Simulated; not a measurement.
# NiGd, a composed functional: a self-consistent calculation at fixed positions

Program: an electronic-structure code (development build), plane waves with its own PAW datasets. The cell is a known structure type with other elements put in, at an estimated volume. It was generated, and needn't be a real material.

## Input

Lengths are in Å, energies in eV and positions fractional. Keys for the starting density, mixing and convergence are left out.

```yaml
crystal:
  lattice:
    - [3.416688, 0.0, 0.0]
    - [0.0, 3.416688, 0.0]
    - [0.0, 0.0, 3.416688]
  atoms:
    - { symbol: Ni, position: [0.0, 0.0, 0.0] }
    - { symbol: Gd, position: [0.5, 0.5, 0.5] }
kpoints:
  mp_grid: { grid: [3, 3, 3], shift: [0, 0, 0] }
magnetization:
  spin_polarized: false
scf:
  occupations: { method: fermi_dirac }
hamiltonian:
  pseudopotentials: { kind: paw }
  xc:
    exchange: pbe
    correlation: pbe
    exx: { coeff: 0.254, omega: 0.157 }
basis:
  ecutwfc: 420
```

## Result

The hybrid ran on the mesh above. Its free energy and density were then corrected to a 5×5×5 mesh, by adding the change that a PBE run showed between the two meshes.

- Free energy: -15163.4080 eV per cell, -7581.7040 eV per atom (its zero depends on the PAW datasets)
- Valence electrons: 36
- Spin: not polarised

Electrons near each atom are the smooth valence density's integral over a sphere (radii in Å: Ni 1.38, Gd 1.40). The spheres may overlap, only waves up to 11 Å⁻¹ are summed, and the values aren't ionic charges.

| Atom | Electrons |
|---|---|
| Ni 1 | 17.53 |
| Gd 2 | 15.93 |

Long-wave Fourier components of the smooth valence density, as the integral over the cell of the density times exp(-iG·r), in electrons:

| h k l | d, Å | Re | Im |
|---|---|---|---|
| 0 0 1 | 3.417 | 2.80 | 0.00 |
| 0 1 0 | 3.417 | 2.80 | 0.00 |
| 1 0 0 | 3.417 | 2.80 | 0.00 |
| 0 1 1 | 2.416 | 20.7 | 0.00 |
| 0 1 -1 | 2.416 | 20.7 | 0.00 |
| 1 0 1 | 2.416 | 20.7 | 0.00 |
| 1 0 -1 | 2.416 | 20.7 | 0.00 |
| 1 1 0 | 2.416 | 20.7 | 0.00 |
| 1 -1 0 | 2.416 | 20.7 | 0.00 |
| 1 1 1 | 1.973 | 3.76 | 0.00 |
| 1 1 -1 | 1.973 | 3.76 | 0.00 |
| 1 -1 1 | 1.973 | 3.76 | 0.00 |
| 1 -1 -1 | 1.973 | 3.76 | 0.00 |
| 0 0 2 | 1.708 | 14.2 | 0.00 |

A later search on this cell and these settings reached a lower state, so the state above isn't the ground state. Spin polarisation was switched off, and a magnetic state may lie much lower.
